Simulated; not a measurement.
# Co8Ti4Sn4, PBE: a self-consistent calculation at fixed positions

Program: an electronic-structure code (development build), plane waves with its own PAW datasets. The cell is strained, with displaced atoms. It was generated, and needn't be a real material.

## Input

Lengths are in Å, energies in eV and positions fractional. Keys for the starting density, mixing and convergence are left out.

```yaml
crystal:
  lattice:
    - [-5.908712, 0.021667, -0.105747]
    - [0.105747, 0.039204, 6.092816]
    - [2.879816, 5.86628, -2.95433]
  atoms:
    - { symbol: Co, position: [0.86784, 0.399993, 0.2678] }
    - { symbol: Co, position: [0.391766, 0.844321, 0.22558] }
    - { symbol: Co, position: [0.656859, 0.611735, 0.741738] }
    - { symbol: Co, position: [0.129818, 0.091673, 0.745936] }
    - { symbol: Co, position: [0.658671, 0.114563, 0.765939] }
    - { symbol: Co, position: [0.118602, 0.63208, 0.73853] }
    - { symbol: Co, position: [0.871186, 0.906392, 0.280484] }
    - { symbol: Co, position: [0.352051, 0.333698, 0.221418] }
    - { symbol: Ti, position: [0.76108, 0.751071, 0.515468] }
    - { symbol: Ti, position: [0.260967, 0.257809, 0.498921] }
    - { symbol: Ti, position: [0.040433, 0.478328, 0.014682] }
    - { symbol: Ti, position: [0.498517, 0.04942, 0.994263] }
    - { symbol: Sn, position: [0.98634, 0.964154, 0.984955] }
    - { symbol: Sn, position: [0.484923, 0.507923, 0.956834] }
    - { symbol: Sn, position: [0.773234, 0.26781, 0.476239] }
    - { symbol: Sn, position: [0.291546, 0.732289, 0.531369] }
kpoints:
  mp_grid: { grid: [4, 4, 3], shift: [0.5, 0.0, 0.0] }
magnetization:
  spin_polarized: false
scf:
  occupations: { method: fermi_dirac }
  lower_state_search: "off"
hamiltonian:
  pseudopotentials: { kind: paw }
  xc: pbe
basis:
  ecutwfc: 420
```

## Result

- Free energy: -75105.6747 eV per cell, -4694.1047 eV per atom (its zero depends on the PAW datasets)
- Energy extrapolated to zero smearing: -75105.3935 eV per cell
- Valence electrons: 240
- k-points at the start of the run: 24
- Spin: not polarised

Electrons near each atom are the smooth valence density's integral over a sphere (radii in Å: Co 1.39, Ti 1.40, Sn 1.40). The spheres may overlap, only waves up to 11 Å⁻¹ are summed, and the values aren't ionic charges.

| Atom | Electrons |
|---|---|
| Co 1 | 17.24 |
| Co 2 | 16.89 |
| Co 3 | 17.38 |
| Co 4 | 17.13 |
| Co 5 | 17.05 |
| Co 6 | 17.36 |
| Co 7 | 16.96 |
| Co 8 | 17.16 |
| Ti 9 | 11.42 |
| Ti 10 | 11.20 |
| Ti 11 | 11.21 |
| Ti 12 | 11.43 |
| Sn 13 | 12.88 |
| Sn 14 | 12.72 |
| Sn 15 | 12.95 |
| Sn 16 | 12.79 |

Long-wave Fourier components of the smooth valence density, as the integral over the cell of the density times exp(-iG·r), in electrons:

| h k l | d, Å | Re | Im |
|---|---|---|---|
| 0 0 1 | 5.896 | -0.45 | 5.91 |
| 0 1 0 | 5.440 | -0.09 | 0.46 |
| 0 1 -1 | 5.382 | 13.1 | -4.79 |
| 1 0 0 | 5.297 | 3.23 | 2.17 |
| 1 0 -1 | 5.264 | -6.14 | -9.55 |
| 1 -1 0 | 4.316 | 1.77 | 2.18 |
| 1 1 -1 | 4.167 | 1.47 | -0.18 |
| 1 -1 -1 | 3.489 | -4.90 | -5.26 |
| 1 -1 1 | 3.477 | 8.53 | 2.05 |
| 1 1 0 | 3.426 | 3.25 | 3.46 |
| 1 1 -2 | 3.380 | 6.69 | -3.64 |
| 0 1 1 | 3.323 | -4.54 | -3.36 |
| 1 0 1 | 3.284 | -7.03 | -5.69 |
| 0 1 -2 | 3.283 | -12.9 | -7.68 |

This state isn't known to be the ground state. Spin polarisation was switched off, and a magnetic state may lie much lower.
